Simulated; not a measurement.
# Ru4Se8, r2SCAN: a self-consistent calculation at fixed positions

Program: an electronic-structure code (development build), plane waves with its own PAW datasets. The cell is a known structure type with other elements put in, at an estimated volume. It was generated, and needn't be a real material.

## Input

Lengths are in Å, energies in eV and positions fractional. Keys for the starting density, mixing and convergence are left out.

```yaml
crystal:
  lattice:
    - [6.017795, 0.0, 0.0]
    - [0.0, 6.017795, 0.0]
    - [0.0, 0.0, 6.017795]
  atoms:
    - { symbol: Ru, position: [0.0, 0.0, 0.0] }
    - { symbol: Ru, position: [0.5, 0.0, 0.5] }
    - { symbol: Ru, position: [0.5, 0.5, 0.0] }
    - { symbol: Ru, position: [0.0, 0.5, 0.5] }
    - { symbol: Se, position: [0.384, 0.384, 0.384] }
    - { symbol: Se, position: [0.116, 0.616, 0.884] }
    - { symbol: Se, position: [0.884, 0.116, 0.616] }
    - { symbol: Se, position: [0.616, 0.884, 0.116] }
    - { symbol: Se, position: [0.616, 0.616, 0.616] }
    - { symbol: Se, position: [0.884, 0.384, 0.116] }
    - { symbol: Se, position: [0.116, 0.884, 0.384] }
    - { symbol: Se, position: [0.384, 0.116, 0.884] }
kpoints:
  mp_grid: { grid: [3, 3, 3], shift: [0.0, 0.0, 0.0] }
magnetization:
  spin_polarized: false
scf:
  occupations: { method: methfessel_paxton, width: 0.0115 }
  lower_state_search: "off"
hamiltonian:
  pseudopotentials: { kind: paw }
  xc: r2scan
total_charge: -1
basis:
  ecutwfc: 500
```

## Result

- Free energy: -67378.9230 eV per cell, -5614.9103 eV per atom (its zero depends on the PAW datasets)
- Energy extrapolated to zero smearing: -67378.9229 eV per cell
- Valence electrons: 193
- k-points at the start of the run: 4
- Spin: not polarised

Electrons near each atom are the smooth valence density's integral over a sphere (radii in Å: Ru 1.40, Se 1.40). The spheres may overlap, only waves up to 11 Å⁻¹ are summed, and the values aren't ionic charges.

| Atom | Electrons |
|---|---|
| Ru 1 | 15.39 |
| Ru 2 | 15.39 |
| Ru 3 | 15.39 |
| Ru 4 | 15.39 |
| Se 5 | 15.29 |
| Se 6 | 15.29 |
| Se 7 | 15.29 |
| Se 8 | 15.29 |
| Se 9 | 15.29 |
| Se 10 | 15.29 |
| Se 11 | 15.29 |
| Se 12 | 15.29 |

Long-wave Fourier components of the smooth valence density, as its integral over the cell times exp(-iG·r), in electrons:

| h k l | d, Å | Re | Im |
|---|---|---|---|
| 1 1 1 | 3.474 | 4.53 | 0.00 |
| 1 1 -1 | 3.474 | 4.53 | 0.00 |
| 1 -1 1 | 3.474 | 4.53 | 0.00 |
| 1 -1 -1 | 3.474 | 4.53 | 0.00 |
| 0 0 2 | 3.009 | 48.7 | 0.00 |
| 0 2 0 | 3.009 | 48.7 | 0.00 |
| 2 0 0 | 3.009 | 48.7 | 0.00 |
| 0 2 1 | 2.691 | 53.2 | 0.00 |
| 0 2 -1 | 2.691 | -53.2 | 0.00 |
| 1 0 2 | 2.691 | 53.2 | 0.00 |
| 1 0 -2 | 2.691 | -53.2 | 0.00 |
| 2 1 0 | 2.691 | 53.2 | 0.00 |
| 2 -1 0 | 2.691 | -53.2 | 0.00 |
| 1 2 1 | 2.457 | -37.1 | 0.00 |

This state isn't known to be the ground state.
